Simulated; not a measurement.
# Hg4Na6, a composed functional: a self-consistent calculation at fixed positions

Program: an electronic-structure code (development build), plane waves with its own PAW datasets. The cell is a known structure type with other elements put in, at an estimated volume. It was generated, and needn't be a real material.

## Input

Lengths are in Å, energies in eV and positions fractional. Keys for the starting density, mixing and convergence are left out.

```yaml
crystal:
  lattice:
    - [1.243731, 5.461371, 5.110961]
    - [1.243731, -5.461371, 5.110961]
    - [5.716299, 0.0, -5.110961]
  atoms:
    - { symbol: Hg, position: [0.4302, 0.0404, 0.1253] }
    - { symbol: Hg, position: [0.9596, 0.5698, 0.3747] }
    - { symbol: Hg, position: [0.5698, 0.9596, 0.8747] }
    - { symbol: Hg, position: [0.0404, 0.4302, 0.6253] }
    - { symbol: Na, position: [0.5, 0.5, 0.5] }
    - { symbol: Na, position: [0.5, 0.5, 0.0] }
    - { symbol: Na, position: [0.7404, 0.9568, 0.5034] }
    - { symbol: Na, position: [0.0432, 0.2596, 0.9966] }
    - { symbol: Na, position: [0.2596, 0.0432, 0.4966] }
    - { symbol: Na, position: [0.9568, 0.7404, 0.0034] }
kpoints:
  mp_grid: { grid: [2, 2, 2], shift: [0, 0, 0] }
magnetization:
  spin_polarized: false
scf:
  occupations: { method: fermi_dirac }
hamiltonian:
  pseudopotentials: { kind: paw }
  xc:
    exchange: pbe
    correlation: pbe
    exx: { coeff: 0.115, omega: 0.301 }
basis:
  ecutwfc: 420
```

## Result

The hybrid ran on the mesh above. Its free energy and density were then corrected to a 3×3×3 mesh, by adding the change that a PBE run showed between the two meshes.

- Free energy: -64177.9974 eV per cell, -6417.7997 eV per atom (its zero depends on the PAW datasets)
- Valence electrons: 134
- k-points at the start of the run: 6
- Spin: not polarised

Electrons near each atom are the smooth valence density's integral over a sphere (radii in Å: Hg 1.40, Na 1.40). The spheres may overlap, only waves up to 11 Å⁻¹ are summed, and the values aren't ionic charges.

| Atom | Electrons |
|---|---|
| Hg 1 | 18.67 |
| Hg 2 | 18.67 |
| Hg 3 | 18.67 |
| Hg 4 | 18.67 |
| Na 5 | 8.16 |
| Na 6 | 8.16 |
| Na 7 | 8.18 |
| Na 8 | 8.18 |
| Na 9 | 8.18 |
| Na 10 | 8.18 |

Long-wave Fourier components of the smooth valence density, as its integral over the cell times exp(-iG·r), in electrons:

| h k l | d, Å | Re | Im |
|---|---|---|---|
| 0 1 0 | 7.071 | 0.68 | 0.00 |
| 1 0 0 | 7.071 | 0.68 | 0.00 |
| 0 1 -1 | 6.104 | 25.7 | 0.00 |
| 1 0 -1 | 6.104 | -25.7 | 0.00 |
| 1 -1 0 | 5.461 | -30.5 | 0.00 |
| 1 1 0 | 4.639 | -58.6 | 0.00 |
| 1 -1 1 | 4.249 | -28.9 | 0.00 |
| 1 -1 -1 | 4.249 | 28.9 | 0.00 |
| 0 1 1 | 4.193 | 29.9 | 0.00 |
| 1 0 1 | 4.193 | -29.9 | 0.00 |
| 0 2 -1 | 3.732 | 4.56 | 0.00 |
| 2 0 -1 | 3.732 | -4.56 | 0.00 |
| 1 1 -2 | 3.680 | 14.8 | 0.00 |
| 0 1 -2 | 3.594 | 17.0 | 0.00 |

This state isn't known to be the ground state.
